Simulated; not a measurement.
# DyS, PBE: a self-consistent calculation at fixed positions

Program: an electronic-structure code (development build), plane waves with its own PAW datasets. The cell is a known structure type with other elements put in, at an estimated volume. It was generated, and needn't be a real material.

## Input

Lengths are in Å, energies in eV and positions fractional. Keys for the starting density, mixing and convergence are left out.

```yaml
crystal:
  lattice:
    - [0.0, 2.82437662, 2.82437662]
    - [2.82437662, 0.0, 2.82437662]
    - [2.82437662, 2.82437662, 0.0]
  symmetry: { detect: false, time_reversal: true }
  atoms:
    - { symbol: Dy, position: [0.0, 0.0, 0.0], spin: 4.0 }
    - { symbol: S, position: [0.5, 0.5, 0.5] }
kpoints:
  mp_grid: { grid: [6, 6, 6], shift: [0.0, 0.0, 0.0] }
magnetization:
  spin_polarized: true
scf:
  occupations: { method: fermi_dirac }
  lower_state_search: "off"
hamiltonian:
  pseudopotentials: { kind: paw }
  xc: pbe
basis:
  ecutwfc: 420
```

## Result

- Free energy: -11511.7689 eV per cell, -5755.8844 eV per atom (its zero depends on the PAW datasets)
- Energy extrapolated to zero smearing: -11511.7079 eV per cell
- Valence electrons: 26
- k-points at the start of the run: 112
- Spin: collinear
- Total spin moment of the cell: about 4.4 μB

Electrons near each atom are the smooth valence density's integral over a sphere (radii in Å: Dy 1.40, S 1.32). The spheres may overlap, only waves up to 11 Å⁻¹ are summed, and the values aren't ionic charges. The spin moments are the program's own, from other spheres that don't overlap.

| Atom | Electrons | Spin moment, μB |
|---|---|---|
| Dy 1 | 17.84 | 4.46 |
| S 2 | 5.46 | -0.02 |

Long-wave Fourier components of the smooth valence density, as its integral over the cell times exp(-iG·r), in electrons:

| h k l | d, Å | Re | Im |
|---|---|---|---|
| 0 0 1 | 3.261 | 10.3 | 0.00 |
| 0 1 0 | 3.261 | 10.3 | 0.00 |
| 1 0 0 | 3.261 | 10.3 | 0.00 |
| 1 1 1 | 3.261 | 10.3 | 0.00 |
| 0 1 1 | 2.824 | 14.5 | 0.00 |
| 1 0 1 | 2.824 | 14.5 | 0.00 |
| 1 1 0 | 2.824 | 14.5 | 0.00 |
| 0 1 -1 | 1.997 | 9.43 | 0.00 |
| 1 0 -1 | 1.997 | 9.43 | 0.00 |
| 1 1 2 | 1.997 | 9.43 | 0.00 |
| 1 -1 0 | 1.997 | 9.43 | 0.00 |
| 1 2 1 | 1.997 | 9.43 | 0.00 |
| 2 1 1 | 1.997 | 9.43 | 0.00 |
| 1 1 -1 | 1.703 | 6.69 | 0.00 |

This state isn't known to be the ground state. An open f shell has many self-consistent states, and a run often ends in a higher one.
